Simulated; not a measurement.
# Bi2I6, r2SCAN: a self-consistent calculation at fixed positions

Program: an electronic-structure code (development build), plane waves with its own PAW datasets. The cell is strained, with displaced atoms. It was generated, and needn't be a real material.

## Input

Lengths are in Å, energies in eV and positions fractional. Keys for the starting density, mixing and convergence are left out.

```yaml
crystal:
  lattice:
    - [3.706846, 6.426844, 0.023362]
    - [-3.635102, 6.385423, 0.026117]
    - [-0.026446, -4.244508, 6.929257]
  atoms:
    - { symbol: Bi, position: [0.146863, 0.184279, 0.498032] }
    - { symbol: Bi, position: [0.843679, 0.820789, 0.49787] }
    - { symbol: I, position: [0.406218, 0.085593, 0.237285] }
    - { symbol: I, position: [0.737599, 0.4204, 0.24202] }
    - { symbol: I, position: [0.077756, 0.732006, 0.227036] }
    - { symbol: I, position: [0.574642, 0.933462, 0.75886] }
    - { symbol: I, position: [0.246288, 0.575332, 0.751968] }
    - { symbol: I, position: [0.915031, 0.251059, 0.75549] }
kpoints:
  mp_grid: { grid: [3, 3, 3], shift: [0.0, 0.5, 0.5] }
magnetization:
  spin_polarized: false
scf:
  occupations: { method: fermi_dirac }
  lower_state_search: "off"
hamiltonian:
  pseudopotentials: { kind: paw }
  xc: r2scan
basis:
  ecutwfc: 500
```

## Result

- Free energy: -69994.1590 eV per cell, -8749.2699 eV per atom (its zero depends on the PAW datasets)
- Energy extrapolated to zero smearing: -69994.1590 eV per cell
- Valence electrons: 132
- k-points at the start of the run: 14
- Spin: not polarised

Electrons near each atom are the smooth valence density's integral over a sphere (radii in Å: Bi 1.40, I 1.40). The spheres may overlap, only waves up to 11 Å⁻¹ are summed, and the values aren't ionic charges.

| Atom | Electrons |
|---|---|
| Bi 1 | 12.64 |
| Bi 2 | 12.62 |
| I 3 | 15.07 |
| I 4 | 15.09 |
| I 5 | 15.07 |
| I 6 | 15.08 |
| I 7 | 15.10 |
| I 8 | 15.08 |

Long-wave Fourier components of the smooth valence density, as the integral over the cell of the density times exp(-iG·r), in electrons:

| h k l | d, Å | Re | Im |
|---|---|---|---|
| 0 0 1 | 6.946 | -20.0 | -0.19 |
| 1 0 0 | 6.124 | 13.7 | -0.55 |
| 1 1 -1 | 6.110 | 12.5 | 0.67 |
| 0 1 0 | 6.072 | 8.60 | -2.16 |
| 1 1 0 | 5.476 | -13.9 | 1.66 |
| 1 0 -1 | 5.446 | -13.2 | -1.01 |
| 0 1 -1 | 5.405 | -10.9 | -0.81 |
| 1 0 1 | 4.046 | -10.9 | -0.57 |
| 0 1 1 | 4.034 | -5.93 | 2.78 |
| 1 1 -2 | 4.027 | -10.6 | -0.27 |
| 2 1 -1 | 3.710 | -16.0 | -1.58 |
| 1 2 -1 | 3.674 | -16.6 | -1.08 |
| 1 -1 0 | 3.671 | -17.2 | -0.69 |
| 1 1 1 | 3.506 | 7.95 | 1.36 |

This state isn't known to be the ground state.
